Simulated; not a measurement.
# SrMg2Sn2, PBE: a self-consistent calculation at fixed positions

Program: an electronic-structure code (development build), plane waves with its own PAW datasets. The cell is a known structure type with other elements put in, then strained and with its atoms displaced. It was generated, and needn't be a real material.

## Input

Lengths are in Å, energies in eV and positions fractional. Keys for the starting density, mixing and convergence are left out.

```yaml
crystal:
  lattice:
    - [2.131643, 3.730236, 0.130141]
    - [-2.304889, 3.83026, 0.048412]
    - [0.135759, 0.171236, 7.188806]
  atoms:
    - { symbol: Sr, position: [0.008034, 0.050646, 0.014413] }
    - { symbol: Mg, position: [0.340544, 0.304739, 0.640008] }
    - { symbol: Mg, position: [0.705819, 0.640223, 0.372708] }
    - { symbol: Sn, position: [0.344121, 0.324639, 0.235821] }
    - { symbol: Sn, position: [0.64234, 0.697815, 0.767435] }
kpoints:
  mp_grid: { grid: [5, 5, 3], shift: [0.0, 0.5, 0.0] }
magnetization:
  spin_polarized: false
scf:
  occupations: { method: gaussian, width: 0.0587 }
  lower_state_search: "off"
hamiltonian:
  pseudopotentials: { kind: paw }
  xc: pbe
basis:
  ecutwfc: 420
```

## Result

- Free energy: -19439.5313 eV per cell, -3887.9063 eV per atom (its zero depends on the PAW datasets)
- Energy extrapolated to zero smearing: -19439.5282 eV per cell
- Valence electrons: 58
- k-points at the start of the run: 38
- Spin: not polarised

Electrons near each atom are the smooth valence density's integral over a sphere (radii in Å: Sr 1.40, Mg 1.40, Sn 1.40). The spheres may overlap, only waves up to 11 Å⁻¹ are summed, and the values aren't ionic charges.

| Atom | Electrons |
|---|---|
| Sr 1 | 8.28 |
| Mg 2 | 9.13 |
| Mg 3 | 9.14 |
| Sn 4 | 12.55 |
| Sn 5 | 12.51 |

Long-wave Fourier components of the smooth valence density, as its integral over the cell times exp(-iG·r), in electrons:

| h k l | d, Å | Re | Im |
|---|---|---|---|
| 0 0 1 | 7.179 | -1.34 | -0.31 |
| 0 1 0 | 3.901 | -9.62 | -2.71 |
| 1 1 0 | 3.774 | -13.7 | -2.12 |
| 1 0 0 | 3.745 | -11.9 | 0.14 |
| 0 0 2 | 3.589 | -14.6 | -0.51 |
| 0 1 -1 | 3.441 | 16.6 | -3.24 |
| 0 1 1 | 3.415 | 2.07 | 1.23 |
| 1 1 1 | 3.410 | 16.2 | -2.88 |
| 1 0 1 | 3.401 | 3.68 | -3.89 |
| 1 1 -1 | 3.275 | 3.58 | -0.13 |
| 1 0 -1 | 3.245 | 12.0 | 1.54 |
| 1 0 2 | 2.669 | -1.23 | 1.82 |
| 1 1 2 | 2.667 | 24.8 | -3.10 |
| 0 1 -2 | 2.654 | 23.9 | 2.20 |

This state isn't known to be the ground state.
